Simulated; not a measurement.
# Ba4Mo2O12Mn2, PBE +U: a self-consistent calculation at fixed positions

Program: an electronic-structure code (development build), plane waves with its own PAW datasets. The cell is a known structure type with other elements put in, at an estimated volume. It was generated, and needn't be a real material.

## Input

Lengths are in Å, energies in eV and positions fractional. Keys for the starting density, mixing and convergence are left out.

```yaml
crystal:
  lattice:
    - [0.0, 4.1350952, 4.1350952]
    - [8.27019039, 0.0, 8.27019039]
    - [4.1350952, 4.1350952, 0.0]
  atoms:
    - { symbol: Ba, position: [0.25, 0.125, 0.25] }
    - { symbol: Ba, position: [0.25, 0.625, 0.25] }
    - { symbol: Ba, position: [0.75, 0.375, 0.75] }
    - { symbol: Ba, position: [0.75, 0.875, 0.75] }
    - { symbol: Mo, position: [0.0, 0.0, 0.0], spin: 2.0 }
    - { symbol: Mo, position: [0.0, 0.5, 0.0], spin: -2.0 }
    - { symbol: O, position: [0.7682, 0.1159, 0.2318] }
    - { symbol: O, position: [0.7682, 0.6159, 0.2318] }
    - { symbol: O, position: [0.2318, 0.3841, 0.2318] }
    - { symbol: O, position: [0.2318, 0.8841, 0.2318] }
    - { symbol: O, position: [0.2318, 0.3841, 0.7682] }
    - { symbol: O, position: [0.2318, 0.8841, 0.7682] }
    - { symbol: O, position: [0.7682, 0.1159, 0.7682] }
    - { symbol: O, position: [0.7682, 0.6159, 0.7682] }
    - { symbol: O, position: [0.2318, 0.1159, 0.7682] }
    - { symbol: O, position: [0.2318, 0.6159, 0.7682] }
    - { symbol: O, position: [0.7682, 0.3841, 0.2318] }
    - { symbol: O, position: [0.7682, 0.8841, 0.2318] }
    - { symbol: Mn, position: [0.5, 0.25, 0.5], spin: 4.5 }
    - { symbol: Mn, position: [0.5, 0.75, 0.5], spin: -4.5 }
kpoints:
  mp_grid: { grid: [4, 2, 4], shift: [0.0, 0.5, 0.0] }
magnetization:
  spin_polarized: true
scf:
  occupations: { method: fermi_dirac, width: 0.1214 }
hamiltonian:
  pseudopotentials: { kind: paw }
  xc: pbe
  hubbard:
    projectors: atomic
    sites:
      - { species: Mn, l: d, u: 4.21, j: 0.85 }
      - { species: Mo, l: d, u: 2.65, j: 0.65 }
basis:
  ecutwfc: 420
```

## Result

- Free energy: -48327.9984 eV per cell, -2416.3999 eV per atom (its zero depends on the PAW datasets)
- Energy extrapolated to zero smearing: -48327.9976 eV per cell
- Valence electrons: 170
- k-points at the start of the run: 5
- Spin: collinear
- Total spin moment of the cell: about 0.0 μB

Electrons near each atom are the smooth valence density's integral over a sphere (radii in Å: Ba 1.40, Mo 1.40, O 0.95, Mn 1.40). The spheres may overlap, only waves up to 11 Å⁻¹ are summed, and the values aren't ionic charges. The spin moments are the program's own, from other spheres that don't overlap.

| Atom | Electrons | Spin moment, μB |
|---|---|---|
| Ba 1 | 7.37 | 0.00 |
| Ba 2 | 7.37 | 0.00 |
| Ba 3 | 7.37 | 0.00 |
| Ba 4 | 7.37 | 0.00 |
| Mo 5 | 13.83 | 0.00 |
| Mo 6 | 13.83 | 0.00 |
| O 7 | 5.70 | 0.01 |
| O 8 | 5.70 | -0.01 |
| O 9 | 5.70 | 0.01 |
| O 10 | 5.70 | -0.01 |
| O 11 | 5.70 | 0.01 |
| O 12 | 5.70 | -0.01 |
| O 13 | 5.70 | 0.01 |
| O 14 | 5.70 | -0.01 |
| O 15 | 5.70 | 0.01 |
| O 16 | 5.70 | -0.01 |
| O 17 | 5.70 | 0.01 |
| O 18 | 5.70 | -0.01 |
| Mn 19 | 14.03 | 4.24 |
| Mn 20 | 14.03 | -4.24 |

Long-wave Fourier components of the smooth valence density, as its integral over the cell times exp(-iG·r), in electrons:

| h k l | d, Å | Re | Im |
|---|---|---|---|
| 1 2 1 | 4.775 | 3.38 | 0.00 |
| 0 0 1 | 4.775 | 3.38 | 0.00 |
| 1 0 0 | 4.775 | 3.38 | 0.00 |
| 0 2 0 | 4.775 | 3.38 | 0.00 |
| 1 0 1 | 4.135 | 43.1 | 0.00 |
| 1 2 0 | 4.135 | 43.1 | 0.00 |
| 0 2 1 | 4.135 | 43.1 | 0.00 |
| 1 0 -1 | 2.924 | 31.1 | 0.00 |
| 1 2 2 | 2.924 | 31.1 | 0.00 |
| 2 2 1 | 2.924 | 31.1 | 0.00 |
| 0 2 -1 | 2.924 | 31.1 | 0.00 |
| 1 4 1 | 2.924 | 31.1 | 0.00 |
| 1 -2 0 | 2.924 | 31.1 | 0.00 |
| 2 2 0 | 2.494 | -7.95 | 0.00 |

This state isn't known to be the ground state.
